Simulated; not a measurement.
# CaF6Ti, r2SCAN: a self-consistent calculation at fixed positions

Program: an electronic-structure code (development build), plane waves with its own PAW datasets. The cell matches entry 1533036 of the Crystallography Open Database, at 1.032 times its volume per atom. It carries a charge of +2 e.

## Input

Lengths are in Å, energies in eV and positions fractional. Keys for the starting density, mixing and convergence are left out.

```yaml
crystal:
  lattice:
    - [2.91561309, 1.68332576, 4.76117445]
    - [-2.91561309, 1.68332576, 4.76117445]
    - [0.0, -3.36666162, 4.76117445]
  atoms:
    - { symbol: Ca, position: [0.5, 0.5, 0.5], spin: 0.0 }
    - { symbol: F, position: [0.234, 0.724, 0.234], spin: 0.0 }
    - { symbol: F, position: [0.234, 0.234, 0.724], spin: 0.0 }
    - { symbol: F, position: [0.724, 0.234, 0.234], spin: 0.0 }
    - { symbol: F, position: [0.766, 0.276, 0.766], spin: 0.0 }
    - { symbol: F, position: [0.276, 0.766, 0.766], spin: 0.0 }
    - { symbol: F, position: [0.766, 0.766, 0.276], spin: 0.0 }
    - { symbol: Ti, position: [0.0, 0.0, 0.0], spin: 1.0 }
kpoints:
  mp_grid: { grid: [4, 4, 4], shift: [0.0, 0.0, 0.0] }
magnetization:
  spin_polarized: true
scf:
  occupations: { method: fermi_dirac }
hamiltonian:
  pseudopotentials: { kind: paw }
  xc: r2scan
total_charge: 2
basis:
  ecutwfc: 500
```

## Result

- Free energy: -9193.7761 eV per cell, -1149.2220 eV per atom (its zero depends on the PAW datasets)
- Energy extrapolated to zero smearing: -9193.6764 eV per cell
- Valence electrons: 62
- k-points at the start of the run: 36 (the crystal's symmetry wasn't imposed)
- Spin: collinear
- Total spin moment of the cell: about -2.0 μB

Electrons near each atom are the smooth valence density's integral over a sphere (radii in Å: Ca 1.40, F 0.96, Ti 1.40). The spheres may overlap, only waves up to 11 Å⁻¹ are summed, and the values aren't ionic charges. The spin moments are the program's own, from other spheres that don't overlap.

| Atom | Electrons | Spin moment, μB |
|---|---|---|
| Ca 1 | 8.53 | 0.00 |
| F 2 | 6.57 | -0.34 |
| F 3 | 6.57 | -0.34 |
| F 4 | 6.57 | -0.34 |
| F 5 | 6.57 | -0.34 |
| F 6 | 6.57 | -0.34 |
| F 7 | 6.57 | -0.34 |
| Ti 8 | 11.34 | 0.08 |

Long-wave Fourier components of the smooth valence density, as the integral over the cell of the density times exp(-iG·r), in electrons:

| h k l | d, Å | Re | Im |
|---|---|---|---|
| 1 0 0 | 4.761 | 2.06 | 0.00 |
| 0 1 0 | 4.761 | 2.06 | 0.00 |
| 0 0 1 | 4.761 | 2.06 | 0.00 |
| 1 1 1 | 4.761 | 15.2 | 0.00 |
| 1 0 1 | 4.123 | 26.8 | 0.00 |
| 0 1 1 | 4.123 | 26.8 | 0.00 |
| 1 1 0 | 4.123 | 26.8 | 0.00 |
| 1 -1 0 | 2.916 | 1.78 | 0.02 |
| 1 1 2 | 2.916 | 2.57 | 0.00 |
| 0 1 -1 | 2.916 | 1.78 | 0.02 |
| 1 0 -1 | 2.916 | 1.78 | -0.02 |
| 2 1 1 | 2.916 | 2.57 | 0.00 |
| 1 2 1 | 2.916 | 2.57 | 0.00 |
| 1 -1 1 | 2.486 | -2.33 | 0.00 |

This state isn't known to be the ground state.
